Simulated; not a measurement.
# Li2Cu2B6, r2SCAN: a self-consistent calculation at fixed positions

Program: an electronic-structure code (development build), plane waves with its own PAW datasets. The cell is a known structure type with other elements put in, at an estimated volume. It was generated, and needn't be a real material.

## Input

Lengths are in Å, energies in eV and positions fractional. Keys for the starting density, mixing and convergence are left out.

```yaml
crystal:
  lattice:
    - [4.91099862, 0.0, 0.0]
    - [-2.45549931, 4.25305042, 0.0]
    - [-2.45549931, 1.41768381, 4.40825986]
  atoms:
    - { symbol: Li, position: [0.2806, 0.7194, 0.8418] }
    - { symbol: Li, position: [0.7806, 0.2194, 0.3418] }
    - { symbol: Cu, position: [0.999, 0.001, 0.997], spin: 1.0 }
    - { symbol: Cu, position: [0.499, 0.501, 0.497], spin: 1.0 }
    - { symbol: B, position: [0.11001, 0.28051, 0.1875] }
    - { symbol: B, position: [0.71949, 0.642, 0.1875] }
    - { symbol: B, position: [0.358, 0.88999, 0.1875] }
    - { symbol: B, position: [0.21949, 0.38999, 0.6875] }
    - { symbol: B, position: [0.858, 0.78051, 0.6875] }
    - { symbol: B, position: [0.61001, 0.142, 0.6875] }
kpoints:
  mp_grid: { grid: [5, 5, 4], shift: [0.5, 0.5, 0.0] }
magnetization:
  spin_polarized: true
scf:
  occupations: { method: gaussian, width: 0.0106 }
hamiltonian:
  pseudopotentials: { kind: paw }
  xc: r2scan
basis:
  ecutwfc: 500
```

## Result

- Free energy: -14594.3678 eV per cell, -1459.4368 eV per atom (its zero depends on the PAW datasets)
- Energy extrapolated to zero smearing: -14594.3677 eV per cell
- Valence electrons: 62
- k-points at the start of the run: 33
- Spin: collinear, with every site's spin moment under 0.01 μB

Electrons near each atom are the smooth valence density's integral over a sphere (radii in Å: Li 1.40, Cu 1.40, B 1.15). The spheres may overlap, only waves up to 11 Å⁻¹ are summed, and the values aren't ionic charges.

| Atom | Electrons |
|---|---|
| Li 1 | 3.91 |
| Li 2 | 3.91 |
| Cu 3 | 20.32 |
| Cu 4 | 20.32 |
| B 5 | 2.78 |
| B 6 | 2.78 |
| B 7 | 2.78 |
| B 8 | 2.78 |
| B 9 | 2.78 |
| B 10 | 2.78 |

Long-wave Fourier components of the smooth valence density, as its integral over the cell times exp(-iG·r), in electrons:

| h k l | d, Å | Re | Im |
|---|---|---|---|
| 0 1 1 | 3.577 | 28.6 | 2.61 |
| 1 0 -1 | 3.577 | 28.6 | -2.61 |
| 1 -1 0 | 3.577 | 28.5 | 2.61 |
| 1 0 1 | 2.610 | 28.7 | -2.13 |
| 1 -1 -2 | 2.610 | 28.7 | 2.12 |
| 0 1 -1 | 2.610 | 28.7 | 2.13 |
| 1 1 0 | 2.455 | 27.0 | 0.00 |
| 1 -2 -1 | 2.455 | 27.0 | 0.00 |
| 2 -1 -1 | 2.455 | 27.0 | 0.00 |
| 0 0 2 | 2.204 | 20.5 | 1.05 |
| 1 1 1 | 2.145 | -2.51 | -1.05 |
| 1 -2 -2 | 2.145 | 2.52 | -1.05 |
| 2 -1 0 | 2.145 | 2.52 | 1.05 |
| 2 -1 -2 | 2.145 | -2.52 | 1.05 |

This state isn't known to be the ground state.
